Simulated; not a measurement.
# Rb2VCrF6, r2SCAN: a self-consistent calculation at fixed positions

Program: an electronic-structure code (development build), plane waves with its own PAW datasets. The cell is a known structure type with other elements put in, at an estimated volume. It was generated, and needn't be a real material.

## Input

Lengths are in Å, energies in eV and positions fractional. Keys for the starting density, mixing and convergence are left out.

```yaml
crystal:
  lattice:
    - [0.0, 4.15881, 4.15881]
    - [4.15881, 0.0, 4.15881]
    - [4.15881, 4.15881, 0.0]
  atoms:
    - { symbol: Rb, position: [0.25, 0.25, 0.25] }
    - { symbol: Rb, position: [0.75, 0.75, 0.75] }
    - { symbol: V, position: [0.5, 0.5, 0.5], spin: 2.0 }
    - { symbol: Cr, position: [0.0, 0.0, 0.0], spin: 3.0 }
    - { symbol: F, position: [0.77, 0.23, 0.23] }
    - { symbol: F, position: [0.23, 0.77, 0.23] }
    - { symbol: F, position: [0.23, 0.77, 0.77] }
    - { symbol: F, position: [0.77, 0.23, 0.77] }
    - { symbol: F, position: [0.23, 0.23, 0.77] }
    - { symbol: F, position: [0.77, 0.77, 0.23] }
kpoints:
  mp_grid: { grid: [4, 4, 4], shift: [0.0, 0.0, 0.0] }
magnetization:
  spin_polarized: true
scf:
  occupations: { method: tetrahedron }
hamiltonian:
  pseudopotentials: { kind: paw }
  xc: r2scan
total_charge: 1
basis:
  ecutwfc: 500
```

## Result

- Free energy: -17734.8508 eV per cell, -1773.4851 eV per atom (its zero depends on the PAW datasets)
- Valence electrons: 86
- k-points at the start of the run: 8
- Spin: collinear
- Total spin moment of the cell: about 0.0 μB

Electrons near each atom are the smooth valence density's integral over a sphere (radii in Å: Rb 1.40, V 1.40, Cr 1.40, F 0.96). The spheres may overlap, only waves up to 11 Å⁻¹ are summed, and the values aren't ionic charges. The spin moments are the program's own, from other spheres that don't overlap.

| Atom | Electrons | Spin moment, μB |
|---|---|---|
| Rb 1 | 7.46 | 0.00 |
| Rb 2 | 7.46 | 0.00 |
| V 3 | 11.58 | -2.41 |
| Cr 4 | 14.17 | 2.38 |
| F 5 | 6.75 | 0.01 |
| F 6 | 6.75 | 0.01 |
| F 7 | 6.75 | 0.01 |
| F 8 | 6.75 | 0.01 |
| F 9 | 6.75 | 0.01 |
| F 10 | 6.75 | 0.01 |

Long-wave Fourier components of the smooth valence density, as its integral over the cell times exp(-iG·r), in electrons:

| h k l | d, Å | Re | Im |
|---|---|---|---|
| 0 0 1 | 4.802 | 5.83 | 0.00 |
| 0 1 0 | 4.802 | 5.83 | 0.00 |
| 1 0 0 | 4.802 | 5.83 | 0.00 |
| 1 1 1 | 4.802 | 5.83 | 0.00 |
| 0 1 1 | 4.159 | 21.9 | 0.00 |
| 1 0 1 | 4.159 | 21.9 | 0.00 |
| 1 1 0 | 4.159 | 21.9 | 0.00 |
| 0 1 -1 | 2.941 | 15.2 | 0.00 |
| 1 0 -1 | 2.941 | 15.2 | 0.00 |
| 1 1 2 | 2.941 | 15.2 | 0.00 |
| 1 -1 0 | 2.941 | 15.2 | 0.00 |
| 1 2 1 | 2.941 | 15.2 | 0.00 |
| 2 1 1 | 2.941 | 15.2 | 0.00 |
| 0 1 2 | 2.508 | -0.35 | 0.00 |

This state isn't known to be the ground state.
